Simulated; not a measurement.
# Mg2Sb2Ba, PBEsol: a self-consistent calculation at fixed positions

Program: an electronic-structure code (development build), plane waves with its own PAW datasets. The cell is strained, with displaced atoms. It was generated, and needn't be a real material.

## Input

Lengths are in Å, energies in eV and positions fractional. Keys for the starting density, mixing and convergence are left out.

```yaml
crystal:
  lattice:
    - [2.223988, 4.087355, -0.019871]
    - [-2.341599, 4.155259, -1.5e-05]
    - [-0.033718, -0.019497, 8.447981]
  atoms:
    - { symbol: Mg, position: [0.341437, 0.298075, 0.651593] }
    - { symbol: Mg, position: [0.65333, 0.70664, 0.389371] }
    - { symbol: Sb, position: [0.334649, 0.351333, 0.224661] }
    - { symbol: Sb, position: [0.645928, 0.663668, 0.723147] }
    - { symbol: Ba, position: [0.084009, 0.92032, 0.015107] }
kpoints:
  mp_grid: { grid: [5, 5, 2], shift: [0.0, 0.0, 0.0] }
magnetization:
  spin_polarized: false
scf:
  occupations: { method: fermi_dirac }
  lower_state_search: "off"
hamiltonian:
  pseudopotentials: { kind: paw }
  xc: pbesol
basis:
  ecutwfc: 420
```

## Result

- Free energy: -22505.7800 eV per cell, -4501.1560 eV per atom (its zero depends on the PAW datasets)
- Energy extrapolated to zero smearing: -22505.7796 eV per cell
- Valence electrons: 60
- k-points at the start of the run: 26
- Spin: not polarised

Electrons near each atom are the smooth valence density's integral over a sphere (radii in Å: Mg 1.40, Sb 1.40, Ba 1.40). The spheres may overlap, only waves up to 11 Å⁻¹ are summed, and the values aren't ionic charges.

| Atom | Electrons |
|---|---|
| Mg 1 | 8.92 |
| Mg 2 | 8.80 |
| Sb 3 | 13.27 |
| Sb 4 | 13.31 |
| Ba 5 | 7.43 |

Long-wave Fourier components of the smooth valence density, as its integral over the cell times exp(-iG·r), in electrons:

| h k l | d, Å | Re | Im |
|---|---|---|---|
| 0 0 1 | 8.448 | -4.30 | 0.76 |
| 0 0 2 | 4.224 | -17.3 | -8.06 |
| 1 1 0 | 4.120 | -13.3 | -0.30 |
| 0 1 0 | 4.043 | -12.1 | 3.19 |
| 1 0 0 | 3.944 | -16.4 | -3.49 |
| 1 1 -1 | 3.710 | 0.79 | 5.25 |
| 1 1 1 | 3.696 | 21.8 | 3.12 |
| 0 1 1 | 3.654 | 0.72 | -2.14 |
| 0 1 -1 | 3.639 | 12.9 | -1.94 |
| 1 0 -1 | 3.587 | 17.6 | -4.19 |
| 1 0 1 | 3.561 | 2.11 | -8.08 |
| 1 1 -2 | 2.957 | 0.03 | -4.17 |
| 1 1 2 | 2.942 | 20.4 | -1.40 |
| 0 1 2 | 2.928 | 0.01 | 7.26 |

This state isn't known to be the ground state.
